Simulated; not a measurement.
# H2Cu4S8Cs2, a composed functional: a self-consistent calculation at fixed positions

Program: an electronic-structure code (development build), plane waves with its own PAW datasets. The cell is a known structure type with other elements put in, then strained and with its atoms displaced. It was generated, and needn't be a real material.

## Input

Lengths are in Å, energies in eV and positions fractional. Keys for the starting density, mixing and convergence are left out.

```yaml
crystal:
  lattice:
    - [-7.267953, 0.041421, 0.078695]
    - [-0.057705, 0.008661, 5.356861]
    - [-0.079877, 8.756749, 2.69298]
  atoms:
    - { symbol: H, position: [0.750681, 0.481675, 0.228073] }
    - { symbol: H, position: [0.240016, 0.704367, 0.782365] }
    - { symbol: Cu, position: [0.003361, 0.63847, 0.007831] }
    - { symbol: Cu, position: [0.507198, 0.613367, 0.995073] }
    - { symbol: Cu, position: [0.752644, 0.974286, 0.217021] }
    - { symbol: Cu, position: [0.230037, 0.230418, 0.783714] }
    - { symbol: S, position: [0.764085, 0.147578, 0.397546] }
    - { symbol: S, position: [0.246989, 0.574884, 0.596853] }
    - { symbol: S, position: [0.997623, 0.6964, 0.227983] }
    - { symbol: S, position: [0.004616, 0.959451, 0.77313] }
    - { symbol: S, position: [0.519736, 0.718512, 0.215828] }
    - { symbol: S, position: [0.493808, 0.93808, 0.778927] }
    - { symbol: S, position: [0.757475, 0.355353, 0.015992] }
    - { symbol: S, position: [0.246174, 0.365211, 0.990246] }
    - { symbol: Cs, position: [0.255936, 0.173042, 0.367951] }
    - { symbol: Cs, position: [0.74856, 0.543017, 0.650747] }
kpoints:
  mp_grid: { grid: [3, 4, 2], shift: [0.0, 0.0, 0.5] }
magnetization:
  spin_polarized: false
scf:
  occupations: { method: fermi_dirac, width: 0.0256 }
  lower_state_search: "off"
hamiltonian:
  pseudopotentials: { kind: paw }
  xc: { exchange: r2scan, correlation: pbesol }
basis:
  ecutwfc: 500
```

## Result

- Free energy: -45236.7432 eV per cell, -2827.2965 eV per atom (its zero depends on the PAW datasets)
- Energy extrapolated to zero smearing: -45236.7263 eV per cell
- Valence electrons: 144
- k-points at the start of the run: 12
- Spin: not polarised

Electrons near each atom are the smooth valence density's integral over a sphere (radii in Å: H 0.66, Cu 1.40, S 1.32, Cs 1.40). The spheres may overlap, only waves up to 11 Å⁻¹ are summed, and the values aren't ionic charges.

| Atom | Electrons |
|---|---|
| H 1 | 0.44 |
| H 2 | 0.43 |
| Cu 3 | 18.77 |
| Cu 4 | 18.79 |
| Cu 5 | 18.90 |
| Cu 6 | 18.87 |
| S 7 | 5.24 |
| S 8 | 5.26 |
| S 9 | 5.32 |
| S 10 | 5.24 |
| S 11 | 5.27 |
| S 12 | 5.21 |
| S 13 | 5.33 |
| S 14 | 5.33 |
| Cs 15 | 6.72 |
| Cs 16 | 6.71 |

Long-wave Fourier components of the smooth valence density, as its integral over the cell times exp(-iG·r), in electrons:

| h k l | d, Å | Re | Im |
|---|---|---|---|
| 0 0 1 | 8.752 | 40.4 | -0.11 |
| 1 0 0 | 7.266 | 3.25 | 0.93 |
| 1 0 1 | 5.622 | 33.0 | 1.39 |
| 1 0 -1 | 5.559 | -32.7 | 0.73 |
| 0 1 1 | 5.126 | -6.44 | 6.80 |
| 0 1 0 | 5.117 | -9.78 | 10.1 |
| 0 0 2 | 4.376 | -5.44 | -0.55 |
| 1 1 1 | 4.237 | 18.7 | -6.63 |
| 1 1 0 | 4.218 | -17.2 | 10.9 |
| 1 -1 0 | 4.150 | 20.9 | 13.0 |
| 1 -1 -1 | 4.142 | -8.94 | -11.4 |
| 0 1 2 | 3.952 | -27.5 | 28.9 |
| 0 1 -1 | 3.939 | -36.1 | 31.3 |
| 1 0 2 | 3.768 | 14.1 | -2.82 |

This state isn't known to be the ground state.
